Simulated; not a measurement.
# CdH, PBE: a self-consistent calculation at fixed positions

Program: an electronic-structure code (development build), plane waves with its own PAW datasets. The cell is a known structure type with other elements put in, at an estimated volume. It was generated, and needn't be a real material.

## Input

Lengths are in Å, energies in eV and positions fractional. Keys for the starting density, mixing and convergence are left out.

```yaml
crystal:
  lattice:
    - [0.0, 2.505213, 2.505213]
    - [2.505213, 0.0, 2.505213]
    - [2.505213, 2.505213, 0.0]
  atoms:
    - { symbol: Cd, position: [0.0, 0.0, 0.0] }
    - { symbol: H, position: [0.5, 0.5, 0.5] }
kpoints:
  mp_grid: { grid: [6, 6, 6], shift: [0.0, 0.0, 0.0] }
magnetization:
  spin_polarized: false
scf:
  occupations: { method: gaussian, width: 0.2269 }
  lower_state_search: "off"
hamiltonian:
  pseudopotentials: { kind: paw }
  xc: pbe
basis:
  ecutwfc: 420
```

## Result

- Free energy: -8269.1137 eV per cell, -4134.5568 eV per atom (its zero depends on the PAW datasets)
- Energy extrapolated to zero smearing: -8269.1004 eV per cell
- Valence electrons: 21
- k-points at the start of the run: 16
- Spin: not polarised

Electrons near each atom are the smooth valence density's integral over a sphere (radii in Å: Cd 1.40, H 0.66). The spheres may overlap, only waves up to 11 Å⁻¹ are summed, and the values aren't ionic charges.

| Atom | Electrons |
|---|---|
| Cd 1 | 18.57 |
| H 2 | 0.52 |

Long-wave Fourier components of the smooth valence density, as its integral over the cell times exp(-iG·r), in electrons:

| h k l | d, Å | Re | Im |
|---|---|---|---|
| 0 0 1 | 2.893 | 12.5 | 0.00 |
| 0 1 0 | 2.893 | 12.5 | 0.00 |
| 1 0 0 | 2.893 | 12.5 | 0.00 |
| 1 1 1 | 2.893 | 12.5 | 0.00 |
| 0 1 1 | 2.505 | 12.3 | 0.00 |
| 1 0 1 | 2.505 | 12.3 | 0.00 |
| 1 1 0 | 2.505 | 12.3 | 0.00 |
| 0 1 -1 | 1.772 | 8.15 | 0.00 |
| 1 0 -1 | 1.772 | 8.15 | 0.00 |
| 1 1 2 | 1.772 | 8.15 | 0.00 |
| 1 2 1 | 1.772 | 8.15 | 0.00 |
| 1 -1 0 | 1.772 | 8.15 | 0.00 |
| 2 1 1 | 1.772 | 8.15 | 0.00 |
| 0 1 2 | 1.511 | 5.77 | 0.00 |

This state isn't known to be the ground state.
